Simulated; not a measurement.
# B3C2Tl2, a composed functional: a self-consistent calculation at fixed positions

Program: an electronic-structure code (development build), plane waves with its own PAW datasets. The cell is a known structure type with other elements put in, then strained and with its atoms displaced. It was generated, and needn't be a real material.

## Input

Lengths are in Å, energies in eV and positions fractional. Keys for the starting density, mixing and convergence are left out.

```yaml
crystal:
  lattice:
    - [3.397035, -0.008026, -0.016368]
    - [1.714739, -6.797814, -0.043879]
    - [0.017454, -0.018832, -3.623466]
  atoms:
    - { symbol: B, position: [0.998462, 0.991792, 0.98277] }
    - { symbol: C, position: [0.151174, 0.802336, 0.046325] }
    - { symbol: C, position: [0.930387, 0.20852, 0.022666] }
    - { symbol: B, position: [0.222975, 0.565989, 0.006129] }
    - { symbol: B, position: [0.801726, 0.433993, 0.996824] }
    - { symbol: Tl, position: [0.334954, 0.268552, 0.505625] }
    - { symbol: Tl, position: [0.644684, 0.720609, 0.489333] }
kpoints:
  mp_grid: { grid: [6, 3, 5], shift: [0.5, 0.5, 0.0] }
magnetization:
  spin_polarized: false
scf:
  occupations: { method: fermi_dirac, width: 0.0977 }
  lower_state_search: "off"
hamiltonian:
  pseudopotentials: { kind: paw }
  xc: { exchange: r2scan, correlation: pbe }
basis:
  ecutwfc: 500
```

## Result

- Free energy: -23880.0596 eV per cell, -3411.4371 eV per atom (its zero depends on the PAW datasets)
- Energy extrapolated to zero smearing: -23880.0334 eV per cell
- Valence electrons: 43
- k-points at the start of the run: 45
- Spin: not polarised

Electrons near each atom are the smooth valence density's integral over a sphere (radii in Å: B 1.15, C 1.06, Tl 1.40). The spheres may overlap, only waves up to 11 Å⁻¹ are summed, and the values aren't ionic charges.

| Atom | Electrons |
|---|---|
| B 1 | 3.82 |
| C 2 | 4.33 |
| C 3 | 4.17 |
| B 4 | 3.07 |
| B 5 | 3.22 |
| Tl 6 | 11.42 |
| Tl 7 | 11.42 |

Long-wave Fourier components of the smooth valence density, as its integral over the cell times exp(-iG·r), in electrons:

| h k l | d, Å | Re | Im |
|---|---|---|---|
| 0 1 0 | 6.793 | -3.40 | -0.04 |
| 0 0 1 | 3.623 | -5.65 | -1.33 |
| 0 2 0 | 3.397 | -15.5 | -0.48 |
| 1 1 0 | 3.299 | -4.84 | -2.26 |
| 1 0 0 | 3.292 | -2.37 | -1.62 |
| 0 1 1 | 3.211 | 3.49 | -0.05 |
| 0 1 -1 | 3.183 | 1.28 | 0.17 |
| 1 2 0 | 2.724 | 8.50 | 1.89 |
| 1 -1 0 | 2.711 | 9.37 | 0.62 |
| 0 2 1 | 2.491 | 9.75 | 1.93 |
| 0 2 -1 | 2.465 | 9.61 | 0.22 |
| 1 1 1 | 2.454 | 11.6 | -0.64 |
| 1 0 1 | 2.445 | 10.2 | -0.69 |
| 1 0 -1 | 2.428 | 9.93 | 0.02 |

This state isn't known to be the ground state.
